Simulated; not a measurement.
# LiCs2F6Sn, PBE: a self-consistent calculation at fixed positions

Program: an electronic-structure code (development build), plane waves with its own PAW datasets. The cell is a known structure type with other elements put in, then strained and with its atoms displaced. It was generated, and needn't be a real material.

## Input

Lengths are in Å, energies in eV and positions fractional. Keys for the starting density, mixing and convergence are left out.

```yaml
crystal:
  lattice:
    - [3.091202, 5.439463, -0.005387]
    - [-3.267821, 5.541434, -0.057303]
    - [0.042254, -0.029458, 5.139737]
  atoms:
    - { symbol: Li, position: [0.988729, 0.998528, 0.497814] }
    - { symbol: Cs, position: [0.28707, 0.358249, 0.260401] }
    - { symbol: Cs, position: [0.651497, 0.667842, 0.746869] }
    - { symbol: F, position: [0.099238, 0.133473, 0.786436] }
    - { symbol: F, position: [0.755273, 0.122746, 0.742167] }
    - { symbol: F, position: [0.137729, 0.688665, 0.764882] }
    - { symbol: F, position: [0.281799, 0.871007, 0.239529] }
    - { symbol: F, position: [0.840744, 0.876736, 0.261458] }
    - { symbol: F, position: [0.87856, 0.257339, 0.218042] }
    - { symbol: Sn, position: [0.989664, 0.015617, 0.979001] }
kpoints:
  mp_grid: { grid: [4, 3, 4], shift: [0.0, 0.0, 0.0] }
magnetization:
  spin_polarized: false
scf:
  occupations: { method: fermi_dirac }
  lower_state_search: "off"
hamiltonian:
  pseudopotentials: { kind: paw }
  xc: pbe
basis:
  ecutwfc: 420
```

## Result

- Free energy: -22423.5021 eV per cell, -2242.3502 eV per atom (its zero depends on the PAW datasets)
- Energy extrapolated to zero smearing: -22423.4657 eV per cell
- Valence electrons: 77
- k-points at the start of the run: 26
- Spin: not polarised

Electrons near each atom are the smooth valence density's integral over a sphere (radii in Å: Li 1.40, Cs 1.40, F 0.96, Sn 1.40). The spheres may overlap, only waves up to 11 Å⁻¹ are summed, and the values aren't ionic charges.

| Atom | Electrons |
|---|---|
| Li 1 | 4.12 |
| Cs 2 | 6.70 |
| Cs 3 | 6.70 |
| F 4 | 7.05 |
| F 5 | 6.89 |
| F 6 | 6.71 |
| F 7 | 6.72 |
| F 8 | 6.71 |
| F 9 | 6.84 |
| Sn 10 | 14.73 |

Long-wave Fourier components of the smooth valence density, as its integral over the cell times exp(-iG·r), in electrons:

| h k l | d, Å | Re | Im |
|---|---|---|---|
| 0 1 0 | 5.578 | 22.4 | -0.89 |
| 1 1 0 | 5.488 | 22.6 | -0.78 |
| 1 0 0 | 5.426 | 25.5 | 1.26 |
| 0 0 1 | 5.139 | 11.1 | 1.25 |
| 0 1 -1 | 3.817 | 9.37 | -1.74 |
| 1 1 -1 | 3.772 | 8.69 | -7.03 |
| 1 0 1 | 3.747 | 6.93 | 1.43 |
| 0 1 1 | 3.743 | 6.59 | -2.78 |
| 1 1 1 | 3.731 | 8.89 | 0.35 |
| 1 0 -1 | 3.716 | 11.8 | -3.06 |
| 1 2 0 | 3.216 | 9.84 | -5.60 |
| 1 -1 0 | 3.178 | 9.56 | 9.04 |
| 2 1 0 | 3.128 | 10.5 | 2.33 |
| 0 2 0 | 2.789 | -2.19 | -4.28 |

This state isn't known to be the ground state.
